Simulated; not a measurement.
# Nb2Sn2Se2, a composed functional: a self-consistent calculation at fixed positions

Program: an electronic-structure code (development build), plane waves with its own PAW datasets. The cell is a known structure type with other elements put in, at an estimated volume. It was generated, and needn't be a real material.

## Input

Lengths are in Å, energies in eV and positions fractional. Keys for the starting density, mixing and convergence are left out.

```yaml
crystal:
  lattice:
    - [0.0, 0.0, 4.99578]
    - [3.587511, 0.0, 0.0]
    - [1.793756, 6.388506, -2.49789]
  atoms:
    - { symbol: Nb, position: [0.6188, 0.8812, 0.2376], spin: 1.0 }
    - { symbol: Nb, position: [0.3812, 0.1188, 0.7624], spin: 1.0 }
    - { symbol: Sn, position: [0.221, 0.5, 0.0], spin: 0.0 }
    - { symbol: Sn, position: [0.779, 0.5, 0.0], spin: 0.0 }
    - { symbol: Se, position: [0.211, 0.789, 0.422], spin: 0.0 }
    - { symbol: Se, position: [0.789, 0.211, 0.578], spin: 0.0 }
kpoints:
  mp_grid: { grid: [2, 3, 2], shift: [0, 0, 0] }
magnetization:
  spin_polarized: true
scf:
  occupations: { method: gaussian, width: 0.028 }
hamiltonian:
  pseudopotentials: { kind: paw }
  xc:
    exchange: pbe
    correlation: pbe
    exx: { coeff: 0.194, omega: 0.143 }
basis:
  ecutwfc: 420
```

## Result

The hybrid ran on the mesh above. Its free energy and density were then corrected to a 4×5×3 mesh, by adding the change that a PBE run showed between the two meshes.

- Free energy: -32102.0700 eV per cell, -5350.3450 eV per atom (its zero depends on the PAW datasets)
- Valence electrons: 86
- k-points at the start of the run: 6
- Spin: collinear
- Total spin moment of the cell: about 0.0 μB

Electrons near each atom are the smooth valence density's integral over a sphere (radii in Å: Nb 1.40, Sn 1.40, Se 1.40). The spheres may overlap, only waves up to 11 Å⁻¹ are summed, and the values aren't ionic charges. The spin moments are the program's own, from other spheres that don't overlap.

| Atom | Electrons | Spin moment, μB |
|---|---|---|
| Nb 1 | 11.39 | 0.05 |
| Nb 2 | 11.39 | 0.05 |
| Sn 3 | 12.99 | 0.01 |
| Sn 4 | 12.99 | 0.01 |
| Se 5 | 15.08 | 0.00 |
| Se 6 | 15.08 | 0.00 |

Long-wave Fourier components of the smooth valence density, as its integral over the cell times exp(-iG·r), in electrons:

| h k l | d, Å | Re | Im |
|---|---|---|---|
| 0 0 1 | 6.388 | 0.48 | 0.00 |
| 1 0 0 | 4.653 | -3.80 | 0.00 |
| 1 0 -1 | 4.653 | -3.80 | 0.00 |
| 0 1 0 | 3.454 | -1.18 | 0.00 |
| 0 1 1 | 3.454 | -1.18 | 0.00 |
| 1 0 1 | 3.241 | -3.16 | 0.00 |
| 1 0 -2 | 3.241 | -3.16 | 0.00 |
| 0 0 2 | 3.194 | 15.6 | 0.00 |
| 1 1 0 | 2.914 | 5.36 | 0.00 |
| 1 -1 -1 | 2.914 | 5.36 | 0.00 |
| 0 1 2 | 2.744 | -36.2 | 0.00 |
| 0 1 -1 | 2.744 | -36.2 | 0.00 |
| 1 1 1 | 2.651 | -21.2 | 0.00 |
| 1 1 -1 | 2.651 | -21.2 | 0.00 |

This state isn't known to be the ground state.
